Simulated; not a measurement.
# P2O7Cu2, a composed functional: a self-consistent calculation at fixed positions

Program: an electronic-structure code (development build), plane waves with its own PAW datasets. The cell is strained, with displaced atoms. It was generated, and needn't be a real material.

## Input

Lengths are in Å, energies in eV and positions fractional. Keys for the starting density, mixing and convergence are left out.

```yaml
crystal:
  lattice:
    - [3.399883, 3.975424, 0.030647]
    - [3.423809, -3.995545, -0.034541]
    - [1.480224, -0.039133, -4.36382]
  atoms:
    - { symbol: P, position: [0.211371, 0.212386, 0.080672] }
    - { symbol: P, position: [0.771091, 0.763677, 0.936578] }
    - { symbol: O, position: [0.982087, 0.978539, 0.007445] }
    - { symbol: O, position: [0.383385, 0.044626, 0.268566] }
    - { symbol: O, position: [0.944738, 0.626414, 0.710373] }
    - { symbol: O, position: [0.646966, 0.982476, 0.749298] }
    - { symbol: O, position: [0.050388, 0.337902, 0.256575] }
    - { symbol: O, position: [0.382193, 0.390824, 0.782613] }
    - { symbol: O, position: [0.589415, 0.625785, 0.242035] }
    - { symbol: Cu, position: [0.248509, 0.675769, 0.518453] }
    - { symbol: Cu, position: [0.693019, 0.2934, 0.524881] }
kpoints:
  mp_grid: { grid: [4, 4, 4], shift: [0.0, 0.5, 0.0] }
magnetization:
  spin_polarized: false
scf:
  occupations: { method: fermi_dirac }
  lower_state_search: "off"
hamiltonian:
  pseudopotentials: { kind: paw }
  xc: { exchange: r2scan, correlation: pbe }
basis:
  ecutwfc: 500
```

## Result

- Free energy: -18757.9005 eV per cell, -1705.2637 eV per atom (its zero depends on the PAW datasets)
- Energy extrapolated to zero smearing: -18757.8154 eV per cell
- Valence electrons: 90
- k-points at the start of the run: 32
- Spin: not polarised

Electrons near each atom are the smooth valence density's integral over a sphere (radii in Å: P 1.39, O 0.95, Cu 1.40). The spheres may overlap, only waves up to 11 Å⁻¹ are summed, and the values aren't ionic charges.

| Atom | Electrons |
|---|---|
| P 1 | 9.70 |
| P 2 | 9.11 |
| O 3 | 6.03 |
| O 4 | 5.85 |
| O 5 | 6.04 |
| O 6 | 6.00 |
| O 7 | 6.11 |
| O 8 | 5.99 |
| O 9 | 5.98 |
| Cu 10 | 19.57 |
| Cu 11 | 19.20 |

Long-wave Fourier components of the smooth valence density, as its integral over the cell times exp(-iG·r), in electrons:

| h k l | d, Å | Re | Im |
|---|---|---|---|
| 0 1 0 | 5.020 | -9.65 | -1.66 |
| 1 0 0 | 5.018 | -4.87 | -0.31 |
| 0 0 1 | 4.362 | -23.1 | 3.66 |
| 1 -1 0 | 3.985 | -15.9 | -0.69 |
| 0 1 1 | 3.822 | 12.0 | -1.92 |
| 1 0 1 | 3.770 | 2.12 | 1.09 |
| 1 1 0 | 3.230 | 15.7 | 9.30 |
| 1 1 1 | 3.120 | -44.3 | -2.71 |
| 1 -1 -1 | 2.966 | 31.1 | 7.75 |
| 1 0 -1 | 2.960 | 13.8 | 1.21 |
| 0 1 -1 | 2.936 | 17.7 | 3.09 |
| 1 -1 1 | 2.919 | 34.9 | -1.04 |
| 0 2 0 | 2.510 | -11.1 | -4.54 |
| 2 0 0 | 2.509 | -13.5 | -7.61 |

This state isn't known to be the ground state.
